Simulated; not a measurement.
# Ru4Tm2, a composed functional: a self-consistent calculation at fixed positions

Program: an electronic-structure code (development build), plane waves with its own PAW datasets. The cell is a known structure type with other elements put in, at an estimated volume. It was generated, and needn't be a real material.

## Input

Lengths are in Å, energies in eV and positions fractional. Keys for the starting density, mixing and convergence are left out.

```yaml
crystal:
  lattice:
    - [0.0, 3.704221, 3.704221]
    - [3.704221, 0.0, 3.704221]
    - [3.704221, 3.704221, 0.0]
  atoms:
    - { symbol: Ru, position: [0.625, 0.625, 0.625] }
    - { symbol: Ru, position: [0.125, 0.625, 0.625] }
    - { symbol: Ru, position: [0.625, 0.625, 0.125] }
    - { symbol: Ru, position: [0.625, 0.125, 0.625] }
    - { symbol: Tm, position: [0.0, 0.0, 0.0] }
    - { symbol: Tm, position: [0.25, 0.25, 0.25] }
kpoints:
  mp_grid: { grid: [4, 4, 4], shift: [0.0, 0.0, 0.0] }
magnetization:
  spin_polarized: false
scf:
  occupations: { method: fermi_dirac }
  lower_state_search: "off"
hamiltonian:
  pseudopotentials: { kind: paw }
  xc: { exchange: rpw86, correlation: pbe }
basis:
  ecutwfc: 420
```

## Result

- Free energy: -49645.8426 eV per cell, -8274.3071 eV per atom (its zero depends on the PAW datasets)
- Energy extrapolated to zero smearing: -49645.4242 eV per cell
- Valence electrons: 110
- k-points at the start of the run: 8
- Spin: not polarised

Electrons near each atom are the smooth valence density's integral over a sphere (radii in Å: Ru 1.40, Tm 1.40). The spheres may overlap, only waves up to 11 Å⁻¹ are summed, and the values aren't ionic charges.

| Atom | Electrons |
|---|---|
| Ru 1 | 15.37 |
| Ru 2 | 15.37 |
| Ru 3 | 15.37 |
| Ru 4 | 15.37 |
| Tm 5 | 21.07 |
| Tm 6 | 21.07 |

Long-wave Fourier components of the smooth valence density, as the integral over the cell of the density times exp(-iG·r), in electrons:

| h k l | d, Å | Re | Im |
|---|---|---|---|
| 0 1 0 | 4.277 | 1.21 | -1.21 |
| 1 0 0 | 4.277 | 1.21 | -1.21 |
| 1 1 1 | 4.277 | 1.21 | 1.21 |
| 0 0 1 | 4.277 | 1.21 | -1.21 |
| 1 -1 0 | 2.619 | 28.7 | 0.00 |
| 0 1 -1 | 2.619 | 28.7 | 0.00 |
| 1 0 -1 | 2.619 | 28.7 | 0.00 |
| 1 2 1 | 2.619 | 28.7 | 0.00 |
| 2 1 1 | 2.619 | 28.7 | 0.00 |
| 1 1 2 | 2.619 | 28.7 | 0.00 |
| 0 2 1 | 2.234 | 22.5 | 22.5 |
| 2 0 1 | 2.234 | 22.5 | 22.5 |
| 2 2 1 | 2.234 | 22.5 | -22.5 |
| 1 1 -1 | 2.234 | 22.5 | -22.5 |

This state isn't known to be the ground state. Spin polarisation was switched off, and a magnetic state may lie much lower.
